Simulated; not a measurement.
# Nd2Au2, PBE: a self-consistent calculation at fixed positions

Program: an electronic-structure code (development build), plane waves with its own PAW datasets. The cell is strained, with displaced atoms. It was generated, and needn't be a real material.

## Input

Lengths are in Å, energies in eV and positions fractional. Keys for the starting density, mixing and convergence are left out.

```yaml
crystal:
  lattice:
    - [3.610312, 0.005738, -3.701014]
    - [0.015663, 3.590162, 0.009925]
    - [3.662884, 0.025588, 3.753585]
  atoms:
    - { symbol: Nd, position: [0.008769, 0.520265, 0.493662] }
    - { symbol: Nd, position: [0.493239, 0.49579, 0.998176] }
    - { symbol: Au, position: [0.011366, 0.988412, 0.010397] }
    - { symbol: Au, position: [0.499609, 0.993272, 0.500485] }
kpoints:
  mp_grid: { grid: [4, 5, 4], shift: [0.0, 0.5, 0.5] }
magnetization:
  spin_polarized: false
scf:
  occupations: { method: fermi_dirac }
  lower_state_search: "off"
hamiltonian:
  pseudopotentials: { kind: paw }
  xc: pbe
basis:
  ecutwfc: 420
```

## Result

- Free energy: -40960.4084 eV per cell, -10240.1021 eV per atom (its zero depends on the PAW datasets)
- Energy extrapolated to zero smearing: -40959.8026 eV per cell
- Valence electrons: 66
- k-points at the start of the run: 40
- Spin: not polarised

Electrons near each atom are the smooth valence density's integral over a sphere (radii in Å: Nd 1.40, Au 1.40). The spheres may overlap, only waves up to 11 Å⁻¹ are summed, and the values aren't ionic charges.

| Atom | Electrons |
|---|---|
| Nd 1 | 11.56 |
| Nd 2 | 11.55 |
| Au 3 | 17.89 |
| Au 4 | 17.88 |

Long-wave Fourier components of the smooth valence density, as its integral over the cell times exp(-iG·r), in electrons:

| h k l | d, Å | Re | Im |
|---|---|---|---|
| 0 0 1 | 5.243 | -0.03 | -1.30 |
| 1 0 0 | 5.169 | -0.05 | -2.22 |
| 1 0 -1 | 3.727 | 11.1 | 0.52 |
| 1 0 1 | 3.636 | 10.9 | -2.19 |
| 0 1 0 | 3.590 | 11.0 | 2.37 |
| 0 1 1 | 2.976 | -0.01 | -1.18 |
| 1 1 0 | 2.952 | 0.10 | 1.12 |
| 0 1 -1 | 2.949 | -0.19 | -0.10 |
| 1 -1 0 | 2.945 | -0.10 | -1.56 |
| 0 0 2 | 2.621 | 31.1 | -0.84 |
| 1 -1 -1 | 2.592 | 30.8 | -0.97 |
| 2 0 0 | 2.584 | 30.5 | -1.52 |
| 1 1 -1 | 2.579 | 30.4 | 0.29 |
| 1 1 1 | 2.566 | 30.3 | -0.55 |

This state isn't known to be the ground state.
